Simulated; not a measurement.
# Cu2ZnGaSe4, BLYP with spin-orbit coupling: a self-consistent calculation at fixed positions

Program: an electronic-structure code (development build), plane waves with its own PAW datasets. The cell is a known structure type with other elements put in, at an estimated volume. It was generated, and needn't be a real material.

## Input

Lengths are in Å, energies in eV and positions fractional. Keys for the starting density, mixing and convergence are left out.

```yaml
crystal:
  lattice:
    - [0.0, 5.658377, 0.0]
    - [5.658377, 0.0, 0.0]
    - [2.829188, 2.829188, -5.648589]
  atoms:
    - { symbol: Cu, position: [0.0, 0.0, 0.0] }
    - { symbol: Cu, position: [0.75, 0.25, 0.5] }
    - { symbol: Zn, position: [0.25, 0.75, 0.5] }
    - { symbol: Ga, position: [0.5, 0.5, 0.0] }
    - { symbol: Se, position: [0.37161, 0.88441, 0.74358] }
    - { symbol: Se, position: [0.11559, 0.11519, 0.25642] }
    - { symbol: Se, position: [0.88481, 0.37201, 0.74358] }
    - { symbol: Se, position: [0.62799, 0.62839, 0.25642] }
kpoints:
  mp_grid: { grid: [4, 4, 3], shift: [0.5, 0.5, 0.5] }
magnetization:
  noncollinear: true
  spin_orbit: true
scf:
  occupations: { method: fermi_dirac }
hamiltonian:
  pseudopotentials: { kind: paw_fr }
  xc: blyp
basis:
  ecutwfc: 420
```

## Result

- Free energy: -42316.0110 eV per cell, -5289.5014 eV per atom (its zero depends on the PAW datasets)
- Energy extrapolated to zero smearing: -42315.9455 eV per cell
- Valence electrons: 127
- k-points at the start of the run: 24
- Spin: spinor wavefunctions, with every site's spin moment under 0.01 μB

Electrons near each atom are the smooth valence density's integral over a sphere (radii in Å: Cu 1.40, Zn 1.40, Ga 1.40, Se 1.40). The spheres may overlap, only waves up to 11 Å⁻¹ are summed, and the values aren't ionic charges.

| Atom | Electrons |
|---|---|
| Cu 1 | 18.50 |
| Cu 2 | 18.50 |
| Zn 3 | 11.35 |
| Ga 4 | 11.90 |
| Se 5 | 15.10 |
| Se 6 | 15.10 |
| Se 7 | 15.10 |
| Se 8 | 15.10 |

Long-wave Fourier components of the smooth valence density, as its integral over the cell times exp(-iG·r), in electrons:

| h k l | d, Å | Re | Im |
|---|---|---|---|
| 0 0 1 | 5.649 | -1.47 | 0.00 |
| 0 1 0 | 5.059 | 7.54 | -6.73 |
| 0 1 1 | 5.059 | 7.54 | 6.73 |
| 1 0 0 | 5.059 | 7.54 | 6.73 |
| 1 0 1 | 5.059 | 7.54 | -6.73 |
| 1 1 1 | 4.001 | 0.73 | 0.00 |
| 1 -1 0 | 4.001 | 0.73 | 0.00 |
| 1 1 0 | 3.265 | 48.4 | -45.8 |
| 1 1 2 | 3.265 | 48.4 | 45.8 |
| 1 -1 1 | 3.265 | 48.4 | -45.8 |
| 1 -1 -1 | 3.265 | 48.4 | 45.8 |
| 0 1 2 | 3.135 | 4.31 | -6.28 |
| 0 1 -1 | 3.135 | 4.31 | 6.28 |
| 1 0 2 | 3.135 | 4.31 | 6.28 |

This state isn't known to be the ground state.
